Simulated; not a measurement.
# La2Pd2K2O6, PBE: a self-consistent calculation at fixed positions

Program: an electronic-structure code (development build), plane waves with its own PAW datasets. The cell matches entry 4307584 of the Crystallography Open Database, at 1.000 times its volume per atom.

## Input

Lengths are in Å, energies in eV and positions fractional. Keys for the starting density, mixing and convergence are left out.

```yaml
crystal:
  lattice:
    - [0.0, 3.983375, 0.0]
    - [6.710548, -1.991688, 0.0]
    - [2.006595, 0.0, -7.165576]
  atoms:
    - { symbol: La, position: [0.65026, 0.30052, 0.91728] }
    - { symbol: La, position: [0.34974, 0.69948, 0.08272] }
    - { symbol: Pd, position: [0.00608, 0.01216, 0.22541] }
    - { symbol: Pd, position: [0.99392, 0.98784, 0.77459] }
    - { symbol: K, position: [0.35744, 0.71488, 0.5652] }
    - { symbol: K, position: [0.64256, 0.28512, 0.4348] }
    - { symbol: O, position: [0.8345, 0.669, 0.8642] }
    - { symbol: O, position: [0.1655, 0.331, 0.1358] }
    - { symbol: O, position: [0.4941, 0.9882, 0.797] }
    - { symbol: O, position: [0.5059, 0.0118, 0.203] }
    - { symbol: O, position: [0.151, 0.302, 0.7138] }
    - { symbol: O, position: [0.849, 0.698, 0.2862] }
kpoints:
  mp_grid: { grid: [5, 3, 3], shift: [0.5, 0.0, 0.5] }
magnetization:
  spin_polarized: false
scf:
  occupations: { method: fermi_dirac }
  lower_state_search: "off"
hamiltonian:
  pseudopotentials: { kind: paw }
  xc: pbe
basis:
  ecutwfc: 420
```

## Result

- Free energy: -32934.8117 eV per cell, -2744.5676 eV per atom (its zero depends on the PAW datasets)
- Energy extrapolated to zero smearing: -32934.8045 eV per cell
- Valence electrons: 112
- k-points at the start of the run: 23
- Spin: not polarised

Electrons near each atom are the smooth valence density's integral over a sphere (radii in Å: La 1.40, Pd 1.40, K 1.40, O 0.95). The spheres may overlap, only waves up to 11 Å⁻¹ are summed, and the values aren't ionic charges.

| Atom | Electrons |
|---|---|
| La 1 | 8.27 |
| La 2 | 8.27 |
| Pd 3 | 17.64 |
| Pd 4 | 17.64 |
| K 5 | 7.88 |
| K 6 | 7.88 |
| O 7 | 5.64 |
| O 8 | 5.64 |
| O 9 | 5.72 |
| O 10 | 5.72 |
| O 11 | 5.62 |
| O 12 | 5.62 |

Long-wave Fourier components of the smooth valence density, as its integral over the cell times exp(-iG·r), in electrons:

| h k l | d, Å | Re | Im |
|---|---|---|---|
| 0 0 1 | 7.166 | 14.5 | 0.00 |
| 0 1 0 | 6.462 | 25.7 | 0.00 |
| 0 1 1 | 5.610 | 5.53 | 0.00 |
| 0 1 -1 | 4.261 | 3.00 | 0.00 |
| 1 -1 0 | 3.807 | 13.8 | 0.00 |
| 1 0 0 | 3.807 | 13.8 | 0.00 |
| 0 0 2 | 3.583 | -29.9 | 0.00 |
| 0 1 2 | 3.568 | -29.5 | 0.00 |
| 1 -1 -1 | 3.478 | 4.73 | 0.00 |
| 1 0 1 | 3.478 | 4.73 | 0.00 |
| 0 2 1 | 3.297 | 1.93 | 0.00 |
| 1 0 -1 | 3.256 | 3.97 | 0.00 |
| 1 -1 1 | 3.256 | 3.97 | 0.00 |
| 0 2 0 | 3.231 | 3.75 | 0.00 |

This state isn't known to be the ground state.
